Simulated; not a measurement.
# NiEu2S4, PBEsol: a self-consistent calculation at fixed positions

Program: an electronic-structure code (development build), plane waves with its own PAW datasets. The cell is a known structure type with other elements put in, at an estimated volume. It was generated, and needn't be a real material.

## Input

Lengths are in Å, energies in eV and positions fractional. Keys for the starting density, mixing and convergence are left out.

```yaml
crystal:
  lattice:
    - [0.0, 3.808602, 0.0]
    - [6.596627, 0.0, 0.0]
    - [-3.286756, 1.904301, -6.619886]
  atoms:
    - { symbol: Ni, position: [0.0, 0.0, 0.0] }
    - { symbol: Eu, position: [0.25, 0.75, 0.5] }
    - { symbol: Eu, position: [0.75, 0.25, 0.5] }
    - { symbol: S, position: [0.375, 0.95833, 0.25] }
    - { symbol: S, position: [0.625, 0.04167, 0.75] }
    - { symbol: S, position: [0.875, 0.45833, 0.25] }
    - { symbol: S, position: [0.125, 0.54167, 0.75] }
kpoints:
  mp_grid: { grid: [5, 3, 3], shift: [0.0, 0.5, 0.0] }
magnetization:
  spin_polarized: false
scf:
  occupations: { method: methfessel_paxton, width: 0.012 }
  lower_state_search: "off"
hamiltonian:
  pseudopotentials: { kind: paw }
  xc: pbesol
basis:
  ecutwfc: 420
```

## Result

- Free energy: -26667.3921 eV per cell, -3809.6274 eV per atom (its zero depends on the PAW datasets)
- Energy extrapolated to zero smearing: -26667.3914 eV per cell
- Valence electrons: 76
- k-points at the start of the run: 23
- Spin: not polarised

Electrons near each atom are the smooth valence density's integral over a sphere (radii in Å: Ni 1.38, Eu 1.40, S 1.32). The spheres may overlap, only waves up to 11 Å⁻¹ are summed, and the values aren't ionic charges.

| Atom | Electrons |
|---|---|
| Ni 1 | 16.98 |
| Eu 2 | 14.79 |
| Eu 3 | 14.79 |
| S 4 | 5.24 |
| S 5 | 5.24 |
| S 6 | 5.22 |
| S 7 | 5.22 |

Long-wave Fourier components of the smooth valence density, as its integral over the cell times exp(-iG·r), in electrons:

| h k l | d, Å | Re | Im |
|---|---|---|---|
| 0 0 1 | 6.620 | -12.5 | 0.00 |
| 0 1 0 | 5.909 | 16.4 | 0.00 |
| 0 1 -1 | 5.900 | 16.5 | 0.00 |
| 0 1 1 | 3.671 | 14.6 | 0.00 |
| 0 1 -2 | 3.665 | 14.6 | 0.00 |
| 1 0 0 | 3.660 | 14.6 | 0.00 |
| 1 0 1 | 3.660 | 14.6 | 0.00 |
| 0 0 2 | 3.310 | 22.7 | 0.00 |
| 1 1 0 | 3.298 | 28.8 | 0.00 |
| 1 -1 1 | 3.298 | 28.8 | 0.00 |
| 0 2 -1 | 3.298 | 28.8 | 0.00 |
| 0 2 0 | 2.954 | 3.40 | 0.00 |
| 1 1 1 | 2.953 | -14.1 | 0.00 |
| 1 -1 0 | 2.953 | -14.1 | 0.00 |

This state isn't known to be the ground state.
